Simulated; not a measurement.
# SnLiMgPd, LDA: a self-consistent calculation at fixed positions

Program: an electronic-structure code (development build), plane waves with its own PAW datasets. The cell is strained, with displaced atoms. It was generated, and needn't be a real material.

## Input

Lengths are in Å, energies in eV and positions fractional. Keys for the starting density, mixing and convergence are left out.

```yaml
crystal:
  lattice:
    - [0.036118, 3.107889, 3.145534]
    - [3.186583, 0.006115, 3.175538]
    - [3.125528, 3.076837, 0.06717]
  atoms:
    - { symbol: Sn, position: [0.046349, 0.995936, 0.025145] }
    - { symbol: Li, position: [0.735874, 0.759865, 0.789654] }
    - { symbol: Mg, position: [0.438859, 0.472747, 0.505242] }
    - { symbol: Pd, position: [0.287575, 0.329153, 0.17237], spin: 1, spin_axis: [1.0, 0.0, 0.0] }
kpoints:
  mp_grid: { grid: [5, 5, 5], shift: [0.5, 0.5, 0.5] }
magnetization:
  noncollinear: true
  spin_orbit: false
  spin_spiral: { q: [-0.196, -0.181, -0.373] }
scf:
  occupations: { method: fermi_dirac }
hamiltonian:
  pseudopotentials: { kind: paw }
  xc: lda
basis:
  ecutwfc: 420
```

## Result

- Free energy: -14828.6496 eV per cell, -3707.1624 eV per atom (its zero depends on the PAW datasets)
- Energy extrapolated to zero smearing: -14828.6341 eV per cell
- Valence electrons: 45
- k-points at the start of the run: 63
- Spin: spinor wavefunctions, with every site's spin moment under 0.01 μB

Electrons near each atom are the smooth valence density's integral over a sphere (radii in Å: Sn 1.40, Li 1.40, Mg 1.40, Pd 1.40). The spheres may overlap, only waves up to 11 Å⁻¹ are summed, and the values aren't ionic charges.

| Atom | Electrons |
|---|---|
| Sn 1 | 12.63 |
| Li 2 | 3.16 |
| Mg 3 | 9.49 |
| Pd 4 | 17.65 |

Long-wave Fourier components of the smooth valence density, as the integral over the cell of the density times exp(-iG·r), in electrons:

| h k l | d, Å | Re | Im |
|---|---|---|---|
| 1 1 1 | 3.642 | 4.80 | 3.11 |
| 0 1 0 | 3.632 | -4.38 | -10.7 |
| 1 0 0 | 3.587 | -1.41 | -16.4 |
| 0 0 1 | 3.539 | 8.28 | -10.8 |
| 0 1 1 | 3.137 | 1.69 | 0.60 |
| 1 1 0 | 3.126 | 3.46 | 9.65 |
| 1 0 1 | 3.089 | 0.85 | -3.85 |
| 1 2 1 | 2.249 | 18.1 | -4.69 |
| 2 1 1 | 2.211 | 17.2 | -3.17 |
| 1 -1 0 | 2.210 | 21.3 | 1.89 |
| 1 1 2 | 2.192 | 19.6 | 0.89 |
| 0 1 -1 | 2.184 | 17.7 | -4.34 |
| 1 0 -1 | 2.180 | 18.9 | -3.29 |
| 0 2 1 | 1.907 | 2.30 | 2.39 |

This state isn't known to be the ground state.
